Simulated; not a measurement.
# OSiH4, r2SCAN: a self-consistent calculation at fixed positions

Program: an electronic-structure code (development build), plane waves with its own PAW datasets. The system is an isolated atom, molecule or cluster in a periodic box.

## Input

Lengths are in Å, energies in eV and positions fractional. Keys for the starting density, mixing and convergence are left out.

```yaml
crystal:
  lattice:
    - [14.063401, 0.0, 0.0]
    - [0.0, 13.892301, 0.0]
    - [0.0, 0.0, 13.849057]
  atoms:
    - { symbol: O, position: [0.57339384, 0.481917081, 0.47596114] }
    - { symbol: Si, position: [0.456597152, 0.493837046, 0.486883385] }
    - { symbol: H, position: [0.588550714, 0.416516765, 0.450806751] }
    - { symbol: H, position: [0.42507955, 0.454614165, 0.582182647] }
    - { symbol: H, position: [0.422208747, 0.583483235, 0.477345306] }
    - { symbol: H, position: [0.411449286, 0.433862492, 0.417817353] }
kpoints:
  mp_grid: { grid: [1, 1, 1], shift: [0.0, 0.0, 0.0] }
magnetization:
  spin_polarized: false
scf:
  occupations: { method: gaussian, width: 0.0461 }
  lower_state_search: "off"
hamiltonian:
  pseudopotentials: { kind: paw }
  xc: r2scan
basis:
  ecutwfc: 500
```

## Result

- Free energy: -1271.5520 eV per cell, -211.9253 eV per atom (its zero depends on the PAW datasets)
- Energy extrapolated to zero smearing: -1271.5520 eV per cell
- Valence electrons: 14
- k-points at the start of the run: 1
- Spin: not polarised

Electrons near each atom are the smooth valence density's integral over a sphere (radii in Å: O 0.95, Si 1.40, H 0.66). The spheres may overlap, only waves up to 11 Å⁻¹ are summed, and the values aren't ionic charges.

| Atom | Electrons |
|---|---|
| O 1 | 5.93 |
| Si 2 | 4.90 |
| H 3 | 0.97 |
| H 4 | 0.74 |
| H 5 | 0.83 |
| H 6 | 0.78 |

Long-wave Fourier components of the smooth valence density, as its integral over the cell times exp(-iG·r), in electrons:

| h k l | d, Å | Re | Im |
|---|---|---|---|
| 1 0 0 | 14.063 | -12.3 | 0.71 |
| 0 1 0 | 13.892 | -13.2 | -1.42 |
| 0 0 1 | 13.849 | -13.2 | -1.58 |
| 1 1 0 | 9.883 | 11.9 | 0.41 |
| 1 -1 0 | 9.883 | 11.3 | -2.04 |
| 1 0 1 | 9.868 | 12.0 | 0.53 |
| 1 0 -1 | 9.868 | 11.3 | -2.21 |
| 0 1 1 | 9.808 | 12.3 | 2.74 |
| 0 1 -1 | 9.808 | 12.7 | -0.20 |
| 1 1 1 | 8.045 | -11.5 | -1.53 |
| 1 1 -1 | 8.045 | -11.1 | 1.18 |
| 1 -1 1 | 8.045 | -11.1 | 0.83 |
| 1 -1 -1 | 8.045 | -10.1 | 3.23 |
| 2 0 0 | 7.032 | 7.93 | -1.31 |

This state isn't known to be the ground state.
